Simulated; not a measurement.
# H2O2MgC2N9Ta9, r2SCAN: a self-consistent calculation at fixed positions

Program: an electronic-structure code (development build), plane waves with its own PAW datasets. The cell is a stack of two films. It was generated, and needn't be a real material.

## Input

Lengths are in Å, energies in eV and positions fractional. Keys for the starting density, mixing and convergence are left out.

```yaml
crystal:
  lattice:
    - [2.734553, 0.008722, -0.030716]
    - [-0.6709, -2.629116, -0.010145]
    - [-0.562348, 0.340787, 49.643495]
  atoms:
    - { symbol: H, position: [0.474589, 0.309195, 0.183956] }
    - { symbol: O, position: [0.477306, 0.30336, 0.200291] }
    - { symbol: Mg, position: [0.150294, 0.632803, 0.220507] }
    - { symbol: O, position: [0.800352, 0.981639, 0.240257] }
    - { symbol: H, position: [0.83279, 0.982851, 0.255802] }
    - { symbol: C, position: [0.134729, 0.618566, 0.294712] }
    - { symbol: C, position: [0.474817, 0.300325, 0.294781] }
    - { symbol: "N", position: [0.509289, 0.693927, 0.5011] }
    - { symbol: "N", position: [0.522496, 0.228598, 0.558912] }
    - { symbol: "N", position: [0.511771, 0.71019, 0.614472] }
    - { symbol: "N", position: [0.513806, 0.186104, 0.670671] }
    - { symbol: "N", position: [0.521612, 0.71365, 0.728509] }
    - { symbol: "N", position: [0.520085, 0.182976, 0.786164] }
    - { symbol: "N", position: [0.530365, 0.69783, 0.842461] }
    - { symbol: "N", position: [0.511082, 0.204218, 0.898151] }
    - { symbol: "N", position: [0.50212, 0.692626, 0.95601] }
    - { symbol: Ta, position: [0.011989, 0.201211, 0.520029] }
    - { symbol: Ta, position: [0.00755, 0.691046, 0.576039] }
    - { symbol: Ta, position: [0.011959, 0.183517, 0.632941] }
    - { symbol: Ta, position: [0.033047, 0.718239, 0.691004] }
    - { symbol: Ta, position: [0.017386, 0.214868, 0.747138] }
    - { symbol: Ta, position: [0.001924, 0.704678, 0.803785] }
    - { symbol: Ta, position: [0.029167, 0.190661, 0.860428] }
    - { symbol: Ta, position: [0.012372, 0.709837, 0.917558] }
    - { symbol: Ta, position: [0.015031, 0.206215, 0.976002] }
kpoints:
  mp_grid: { grid: [7, 7, 1], shift: [0.5, 0.0, 0.5] }
magnetization:
  spin_polarized: false
scf:
  occupations: { method: fermi_dirac }
  lower_state_search: "off"
hamiltonian:
  pseudopotentials: { kind: paw }
  xc: r2scan
basis:
  ecutwfc: 500
```

## Result

- Free energy: -96558.9929 eV per cell, -3862.3597 eV per atom (its zero depends on the PAW datasets)
- Energy extrapolated to zero smearing: -96558.8756 eV per cell
- Valence electrons: 194
- k-points at the start of the run: 25
- Spin: not polarised

Electrons near each atom are the smooth valence density's integral over a sphere (radii in Å: H 0.66, O 0.95, Mg 1.40, C 1.06, N 1.02, Ta 1.40). The spheres may overlap, only waves up to 11 Å⁻¹ are summed, and the values aren't ionic charges.

| Atom | Electrons |
|---|---|
| H 1 | 1.58 |
| O 2 | 6.19 |
| Mg 3 | 10.96 |
| O 4 | 6.23 |
| H 5 | 1.74 |
| C 6 | 3.87 |
| C 7 | 3.86 |
| N 8 | 5.13 |
| N 9 | 5.43 |
| N 10 | 5.35 |
| N 11 | 5.26 |
| N 12 | 5.34 |
| N 13 | 5.36 |
| N 14 | 5.36 |
| N 15 | 5.30 |
| N 16 | 5.24 |
| Ta 17 | 12.08 |
| Ta 18 | 12.45 |
| Ta 19 | 12.27 |
| Ta 20 | 12.13 |
| Ta 21 | 12.25 |
| Ta 22 | 12.33 |
| Ta 23 | 12.32 |
| Ta 24 | 12.15 |
| Ta 25 | 11.93 |

Long-wave Fourier components of the smooth valence density, as its integral over the cell times exp(-iG·r), in electrons:

| h k l | d, Å | Re | Im |
|---|---|---|---|
| 0 0 1 | 49.631 | -2.92 | 69.5 |
| 0 0 2 | 24.815 | -24.7 | -4.05 |
| 0 0 3 | 16.544 | -11.4 | 57.4 |
| 0 0 4 | 12.408 | 23.0 | 7.24 |
| 0 0 5 | 9.926 | 4.26 | 6.55 |
| 0 0 6 | 8.272 | -3.32 | -8.68 |
| 0 0 7 | 7.090 | -13.3 | 15.3 |
| 0 0 8 | 6.204 | 1.37 | 11.4 |
| 0 0 9 | 5.514 | 4.20 | 17.7 |
| 0 0 10 | 4.963 | 13.9 | -6.49 |
| 0 0 11 | 4.512 | -12.5 | -0.23 |
| 0 0 12 | 4.136 | -5.89 | 11.2 |
| 0 0 13 | 3.818 | 0.24 | 17.5 |
| 0 0 14 | 3.545 | 14.0 | -0.74 |

This state isn't known to be the ground state.
